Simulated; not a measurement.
# CuCrO3, HSE06: a self-consistent calculation at fixed positions

Program: an electronic-structure code (development build), plane waves with its own PAW datasets. The cell is a known structure type with other elements put in, at an estimated volume. It was generated, and needn't be a real material.

## Input

Lengths are in Å, energies in eV and positions fractional. Keys for the starting density, mixing and convergence are left out.

```yaml
crystal:
  lattice:
    - [3.48681, 0.0, 0.0]
    - [0.0, 3.48681, 0.0]
    - [0.0, 0.0, 3.648119]
  atoms:
    - { symbol: Cu, position: [0.0, 0.0, 0.0], spin: 1.0 }
    - { symbol: Cr, position: [0.5, 0.5, 0.5325], spin: 3.0 }
    - { symbol: O, position: [0.5, 0.5, 0.096] }
    - { symbol: O, position: [0.5, 0.0, 0.596] }
    - { symbol: O, position: [0.0, 0.5, 0.596] }
kpoints:
  mp_grid: { grid: [5, 5, 5], shift: [0, 0, 0] }
magnetization:
  spin_polarized: true
scf:
  occupations: { method: fermi_dirac }
hamiltonian:
  pseudopotentials: { kind: paw }
  xc: hse06
basis:
  ecutwfc: 420
```

## Result

- Free energy: -11698.5036 eV per cell, -2339.7007 eV per atom (its zero depends on the PAW datasets)
- Energy extrapolated to zero smearing: -11698.4999 eV per cell
- Valence electrons: 51
- k-points at the start of the run: 18
- Spin: collinear
- Total spin moment of the cell: about 1.0 μB

Electrons near each atom are the smooth valence density's integral over a sphere (radii in Å: Cu 1.40, Cr 1.40, O 0.95). The spheres may overlap, only waves up to 11 Å⁻¹ are summed, and the values aren't ionic charges. The spin moments are the program's own, from other spheres that don't overlap.

| Atom | Electrons | Spin moment, μB |
|---|---|---|
| Cu 1 | 18.23 | -0.08 |
| Cr 2 | 16.79 | 0.85 |
| O 3 | 5.84 | -0.12 |
| O 4 | 5.89 | 0.03 |
| O 5 | 5.89 | 0.03 |

Long-wave Fourier components of the smooth valence density, as its integral over the cell times exp(-iG·r), in electrons:

| h k l | d, Å | Re | Im |
|---|---|---|---|
| 0 0 1 | 3.648 | 1.49 | 4.93 |
| 0 1 0 | 3.487 | 0.76 | 0.00 |
| 1 0 0 | 3.487 | 0.76 | 0.00 |
| 0 1 1 | 2.521 | 18.1 | 0.68 |
| 0 1 -1 | 2.521 | 18.1 | -0.68 |
| 1 0 1 | 2.521 | 18.1 | 0.68 |
| 1 0 -1 | 2.521 | 18.1 | -0.68 |
| 1 1 0 | 2.466 | 17.2 | 0.00 |
| 1 -1 0 | 2.466 | 17.2 | 0.00 |
| 1 1 1 | 2.043 | 13.0 | -4.02 |
| 1 1 -1 | 2.043 | 13.0 | 4.02 |
| 1 -1 1 | 2.043 | 13.0 | -4.02 |
| 1 -1 -1 | 2.043 | 13.0 | 4.02 |
| 0 0 2 | 1.824 | 19.0 | -9.85 |

This state isn't known to be the ground state. A hybrid can settle in a wrong state on a partly filled d or f shell, so these values are doubtful.
